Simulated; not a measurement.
# Si2Ir2Nd, PBE: a self-consistent calculation at fixed positions

Program: an electronic-structure code (development build), plane waves with its own PAW datasets. The cell is strained, with displaced atoms. It was generated, and needn't be a real material.

## Input

Lengths are in Å, energies in eV and positions fractional. Keys for the starting density, mixing and convergence are left out.

```yaml
crystal:
  lattice:
    - [-0.072127, 4.103418, 0.07285]
    - [4.059346, -0.072127, 0.025137]
    - [1.96249, 1.925458, -5.14021]
  atoms:
    - { symbol: Si, position: [0.365656, 0.390317, 0.272068] }
    - { symbol: Si, position: [0.605771, 0.617112, 0.802969] }
    - { symbol: Ir, position: [0.81767, 0.206749, 0.475202], spin: 1.0 }
    - { symbol: Ir, position: [0.288426, 0.716404, 0.465705], spin: 1.0 }
    - { symbol: Nd, position: [0.991724, 0.044135, 0.973534], spin: 3.0 }
kpoints:
  mp_grid: { grid: [5, 5, 4], shift: [0.0, 0.5, 0.5] }
magnetization:
  spin_polarized: true
scf:
  occupations: { method: fermi_dirac }
hamiltonian:
  pseudopotentials: { kind: paw }
  xc: pbe
basis:
  ecutwfc: 420
```

## Result

- Free energy: -32475.5297 eV per cell, -6495.1059 eV per atom (its zero depends on the PAW datasets)
- Energy extrapolated to zero smearing: -32475.4468 eV per cell
- Valence electrons: 56
- k-points at the start of the run: 50
- Spin: collinear
- Total spin moment of the cell: about 3.3 μB

Electrons near each atom are the smooth valence density's integral over a sphere (radii in Å: Si 1.40, Ir 1.40, Nd 1.40). The spheres may overlap, only waves up to 11 Å⁻¹ are summed, and the values aren't ionic charges. The spin moments are the program's own, from other spheres that don't overlap.

| Atom | Electrons | Spin moment, μB |
|---|---|---|
| Si 1 | 5.05 | 0.00 |
| Si 2 | 3.57 | 0.01 |
| Ir 3 | 16.24 | -0.02 |
| Ir 4 | 16.35 | -0.01 |
| Nd 5 | 11.61 | 3.12 |

Long-wave Fourier components of the smooth valence density, as the integral over the cell of the density times exp(-iG·r), in electrons:

| h k l | d, Å | Re | Im |
|---|---|---|---|
| 0 0 1 | 5.186 | -16.8 | -3.63 |
| 1 0 0 | 3.860 | 8.00 | -0.53 |
| 0 1 0 | 3.795 | 6.05 | -2.09 |
| 1 0 1 | 3.767 | 2.61 | 2.69 |
| 0 1 1 | 3.762 | 5.88 | -0.27 |
| 1 -1 0 | 2.937 | -8.17 | 13.0 |
| 1 1 1 | 2.834 | -10.8 | -2.48 |
| 1 0 -1 | 2.691 | 5.56 | 0.23 |
| 0 1 -1 | 2.649 | 4.73 | -2.29 |
| 0 1 2 | 2.615 | 5.63 | -0.46 |
| 1 0 2 | 2.598 | 8.25 | 1.82 |
| 0 0 2 | 2.593 | 19.5 | 8.56 |
| 1 -1 -1 | 2.573 | 17.2 | -10.7 |
| 1 -1 1 | 2.538 | 19.7 | -3.88 |

This state isn't known to be the ground state. An open f shell has many self-consistent states, and a run often ends in a higher one.
